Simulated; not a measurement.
# OIr3B2, r2SCAN0: a self-consistent calculation at fixed positions

Program: an electronic-structure code (development build), plane waves with its own PAW datasets. The cell is a known structure type with other elements put in, then strained and with its atoms displaced. It was generated, and needn't be a real material.

## Input

Lengths are in Å, energies in eV and positions fractional. Keys for the starting density, mixing and convergence are left out.

```yaml
crystal:
  lattice:
    - [5.074445, -0.015714, -0.007201]
    - [-2.550831, 4.416282, 0.041829]
    - [-0.004048, 0.024815, 2.849614]
  atoms:
    - { symbol: O, position: [0.005492, 0.038046, 0.027334] }
    - { symbol: Ir, position: [0.486322, 0.97475, 0.544168] }
    - { symbol: Ir, position: [0.52063, 0.514098, 0.504958] }
    - { symbol: Ir, position: [0.000557, 0.492845, 0.491638] }
    - { symbol: B, position: [0.326239, 0.665931, 0.022689] }
    - { symbol: B, position: [0.668117, 0.325401, 0.010471] }
kpoints:
  mp_grid: { grid: [3, 3, 4], shift: [0, 0, 0] }
magnetization:
  spin_polarized: false
scf:
  occupations: { method: gaussian, width: 0.0175 }
hamiltonian:
  pseudopotentials: { kind: paw }
  xc: r2scan0
basis:
  ecutwfc: 500
```

## Result

The hybrid ran on the mesh above. Its free energy and density were then corrected to a 4×4×6 mesh, by adding the change that an r2SCAN run showed between the two meshes.

- Free energy: -36706.1818 eV per cell, -6117.6970 eV per atom (its zero depends on the PAW datasets)
- Valence electrons: 63
- k-points at the start of the run: 19
- Spin: not polarised

Electrons near each atom are the smooth valence density's integral over a sphere (radii in Å: O 0.95, Ir 1.40, B 1.15). The spheres may overlap, only waves up to 11 Å⁻¹ are summed, and the values aren't ionic charges.

| Atom | Electrons |
|---|---|
| O 1 | 5.29 |
| Ir 2 | 16.94 |
| Ir 3 | 16.80 |
| Ir 4 | 16.93 |
| B 5 | 4.19 |
| B 6 | 3.85 |

Long-wave Fourier components of the smooth valence density, as its integral over the cell times exp(-iG·r), in electrons:

| h k l | d, Å | Re | Im |
|---|---|---|---|
| 1 -1 0 | 4.410 | -10.0 | 2.10 |
| 0 1 0 | 4.408 | -9.95 | 1.40 |
| 1 0 0 | 4.386 | -9.52 | 0.27 |
| 0 0 1 | 2.849 | -21.2 | 1.39 |
| 1 -2 0 | 2.550 | -2.57 | 2.44 |
| 2 -1 0 | 2.537 | -2.31 | 2.58 |
| 1 1 0 | 2.536 | -2.50 | -5.10 |
| 0 1 1 | 2.412 | 10.1 | -0.61 |
| 1 -1 -1 | 2.405 | 9.81 | 2.11 |
| 1 0 1 | 2.396 | 9.96 | -3.74 |
| 1 0 -1 | 2.383 | 9.83 | 2.78 |
| 1 -1 1 | 2.381 | 9.75 | -1.78 |
| 0 1 -1 | 2.374 | 10.9 | -4.09 |
| 2 -2 0 | 2.205 | 22.6 | -0.88 |

This state isn't known to be the ground state.
